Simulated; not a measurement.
# Na2Si2H8, BLYP: a self-consistent calculation at fixed positions

Program: an electronic-structure code (development build), plane waves with its own PAW datasets. The cell is a known structure type with other elements put in, then strained and with its atoms displaced. It was generated, and needn't be a real material.

## Input

Lengths are in Å, energies in eV and positions fractional. Keys for the starting density, mixing and convergence are left out.

```yaml
crystal:
  lattice:
    - [-0.023928, 4.774009, -0.021773]
    - [4.76398, -0.023928, -0.007217]
    - [2.377915, 2.398842, -5.215089]
  atoms:
    - { symbol: Na, position: [0.401504, 0.143165, 0.732233] }
    - { symbol: Na, position: [0.621725, 0.899386, 0.237021] }
    - { symbol: Si, position: [0.887875, 0.635504, 0.721065] }
    - { symbol: Si, position: [0.158498, 0.363871, 0.242656] }
    - { symbol: H, position: [0.619124, 0.281025, 0.94593] }
    - { symbol: H, position: [0.830346, 0.450314, 0.395748] }
    - { symbol: H, position: [0.942711, 0.761507, 0.911831] }
    - { symbol: H, position: [0.310819, 0.160327, 0.433974] }
    - { symbol: H, position: [0.320254, 0.672507, 0.073464] }
    - { symbol: H, position: [0.185097, 0.560076, 0.599601] }
    - { symbol: H, position: [0.037277, 0.262478, 0.086046] }
    - { symbol: H, position: [0.672396, 0.82916, 0.577324] }
kpoints:
  mp_grid: { grid: [4, 4, 4], shift: [0.0, 0.0, 0.5] }
magnetization:
  spin_polarized: false
scf:
  occupations: { method: methfessel_paxton, width: 0.0224 }
  lower_state_search: "off"
hamiltonian:
  pseudopotentials: { kind: paw }
  xc: blyp
basis:
  ecutwfc: 420
```

## Result

- Free energy: -4381.6476 eV per cell, -365.1373 eV per atom (its zero depends on the PAW datasets)
- Energy extrapolated to zero smearing: -4381.6475 eV per cell
- Valence electrons: 34
- k-points at the start of the run: 32
- Spin: not polarised

Electrons near each atom are the smooth valence density's integral over a sphere (radii in Å: Na 1.40, Si 1.40, H 0.66). The spheres may overlap, only waves up to 11 Å⁻¹ are summed, and the values aren't ionic charges.

| Atom | Electrons |
|---|---|
| Na 1 | 8.37 |
| Na 2 | 8.38 |
| Si 3 | 3.62 |
| Si 4 | 3.85 |
| H 5 | 0.67 |
| H 6 | 0.70 |
| H 7 | 0.69 |
| H 8 | 0.69 |
| H 9 | 0.79 |
| H 10 | 0.77 |
| H 11 | 0.74 |
| H 12 | 0.68 |

Long-wave Fourier components of the smooth valence density, as its integral over the cell times exp(-iG·r), in electrons:

| h k l | d, Å | Re | Im |
|---|---|---|---|
| 0 0 1 | 5.200 | -0.48 | -0.12 |
| 1 0 1 | 4.354 | 6.41 | 0.23 |
| 0 1 1 | 4.336 | 5.91 | -0.73 |
| 0 1 0 | 4.326 | 6.67 | -1.52 |
| 1 0 0 | 4.324 | -8.16 | 0.26 |
| 1 -1 0 | 3.389 | -1.93 | -0.13 |
| 1 1 1 | 3.355 | -0.08 | 0.59 |
| 1 -1 1 | 2.845 | 14.3 | 2.12 |
| 1 -1 -1 | 2.834 | -14.9 | 0.69 |
| 1 1 2 | 2.830 | 14.4 | 0.08 |
| 1 0 2 | 2.817 | 7.01 | 1.04 |
| 1 1 0 | 2.808 | -15.1 | 3.23 |
| 0 1 2 | 2.807 | -7.44 | -0.24 |
| 0 1 -1 | 2.799 | -6.51 | 1.55 |

This state isn't known to be the ground state.
